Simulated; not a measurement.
# Zn3NF3, PBE: a self-consistent calculation at fixed positions

Program: an electronic-structure code (development build), plane waves with its own PAW datasets. The cell is a known structure type with other elements put in, then strained and with its atoms displaced. It was generated, and needn't be a real material.

## Input

Lengths are in Å, energies in eV and positions fractional. Keys for the starting density, mixing and convergence are left out.

```yaml
crystal:
  lattice:
    - [4.189899, -0.002467, -0.004032]
    - [-0.002467, 4.189444, -0.002133]
    - [-0.004032, -0.002133, 4.188214]
  atoms:
    - { symbol: Zn, position: [0.073889, 0.510298, 0.507809] }
    - { symbol: Zn, position: [0.496736, 0.967748, 0.468672] }
    - { symbol: Zn, position: [0.487003, 0.49691, 0.98894] }
    - { symbol: "N", position: [0.496226, 0.496343, 0.520835] }
    - { symbol: F, position: [0.515245, 0.965174, 0.915356] }
    - { symbol: F, position: [0.947252, 0.489229, 0.944183] }
    - { symbol: F, position: [0.999468, 0.957133, 0.526018] }
kpoints:
  mp_grid: { grid: [4, 4, 4], shift: [0.5, 0.5, 0.5] }
magnetization:
  spin_polarized: false
scf:
  occupations: { method: fermi_dirac }
  lower_state_search: "off"
hamiltonian:
  pseudopotentials: { kind: paw }
  xc: pbe
basis:
  ecutwfc: 420
```

## Result

- Free energy: -12765.5061 eV per cell, -1823.6437 eV per atom (its zero depends on the PAW datasets)
- Energy extrapolated to zero smearing: -12765.5061 eV per cell
- Valence electrons: 62
- k-points at the start of the run: 32
- Spin: not polarised

Electrons near each atom are the smooth valence density's integral over a sphere (radii in Å: Zn 1.40, N 1.02, F 0.96). The spheres may overlap, only waves up to 11 Å⁻¹ are summed, and the values aren't ionic charges.

| Atom | Electrons |
|---|---|
| Zn 1 | 12.26 |
| Zn 2 | 11.82 |
| Zn 3 | 11.78 |
| N 4 | 5.02 |
| F 5 | 6.78 |
| F 6 | 6.76 |
| F 7 | 6.76 |

Long-wave Fourier components of the smooth valence density, as its integral over the cell times exp(-iG·r), in electrons:

| h k l | d, Å | Re | Im |
|---|---|---|---|
| 1 0 0 | 4.190 | -9.03 | -2.82 |
| 0 1 0 | 4.189 | -8.27 | 4.86 |
| 0 0 1 | 4.188 | -8.68 | 6.08 |
| 1 0 -1 | 2.965 | -8.57 | 4.53 |
| 1 -1 0 | 2.964 | -9.20 | 4.16 |
| 0 1 -1 | 2.963 | -9.84 | -1.69 |
| 1 1 0 | 2.961 | -8.66 | 2.09 |
| 0 1 1 | 2.960 | -10.6 | -4.36 |
| 1 0 1 | 2.959 | -9.91 | 6.33 |
| 1 -1 -1 | 2.420 | 5.84 | -1.26 |
| 1 1 -1 | 2.420 | 5.18 | -3.85 |
| 1 -1 1 | 2.419 | 5.79 | -3.56 |
| 1 1 1 | 2.415 | 5.49 | -6.19 |
| 2 0 0 | 2.095 | 31.2 | -2.05 |

This state isn't known to be the ground state.
